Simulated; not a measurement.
# Bi2, r2SCAN: a self-consistent calculation at fixed positions

Program: an electronic-structure code (development build), plane waves with its own PAW datasets. The cell is a known structure type with other elements put in, at an estimated volume. It was generated, and needn't be a real material.

## Input

Lengths are in Å, energies in eV and positions fractional. Keys for the starting density, mixing and convergence are left out.

```yaml
crystal:
  lattice:
    - [2.841874, 4.922269, 0.0]
    - [-2.841874, 4.922269, 0.0]
    - [0.0, -3.281512, 7.916895]
  atoms:
    - { symbol: Bi, position: [0.07, 0.07, 0.21] }
    - { symbol: Bi, position: [0.93, 0.93, 0.79] }
kpoints:
  mp_grid: { grid: [4, 4, 3], shift: [0.0, 0.0, 0.0] }
magnetization:
  spin_polarized: false
scf:
  occupations: { method: gaussian, width: 0.0569 }
  lower_state_search: "off"
hamiltonian:
  pseudopotentials: { kind: paw }
  xc: r2scan
basis:
  ecutwfc: 500
```

## Result

- Free energy: -24817.9843 eV per cell, -12408.9921 eV per atom (its zero depends on the PAW datasets)
- Energy extrapolated to zero smearing: -24817.9817 eV per cell
- Valence electrons: 30
- k-points at the start of the run: 17
- Spin: not polarised

Electrons near each atom are the smooth valence density's integral over a sphere (radii in Å: Bi 1.40). The spheres may overlap, only waves up to 11 Å⁻¹ are summed, and the values aren't ionic charges.

| Atom | Electrons |
|---|---|
| Bi 1 | 12.61 |
| Bi 2 | 12.61 |

Long-wave Fourier components of the smooth valence density, as its integral over the cell times exp(-iG·r), in electrons:

| h k l | d, Å | Re | Im |
|---|---|---|---|
| 0 0 1 | 7.917 | 6.88 | 0.00 |
| 0 1 0 | 4.820 | 20.4 | 0.00 |
| 1 0 0 | 4.820 | 20.4 | 0.00 |
| 1 1 -1 | 4.820 | 20.4 | 0.00 |
| 1 0 -1 | 4.547 | 14.0 | 0.00 |
| 0 1 -1 | 4.547 | 14.0 | 0.00 |
| 1 1 0 | 4.547 | 14.0 | 0.00 |
| 0 0 2 | 3.958 | -17.2 | 0.00 |
| 1 0 1 | 3.789 | -3.58 | 0.00 |
| 1 1 -2 | 3.789 | -3.58 | 0.00 |
| 0 1 1 | 3.789 | -3.58 | 0.00 |
| 1 0 -2 | 3.418 | -10.4 | 0.00 |
| 1 1 1 | 3.418 | -10.4 | 0.00 |
| 0 1 -2 | 3.418 | -10.4 | 0.00 |

This state isn't known to be the ground state.
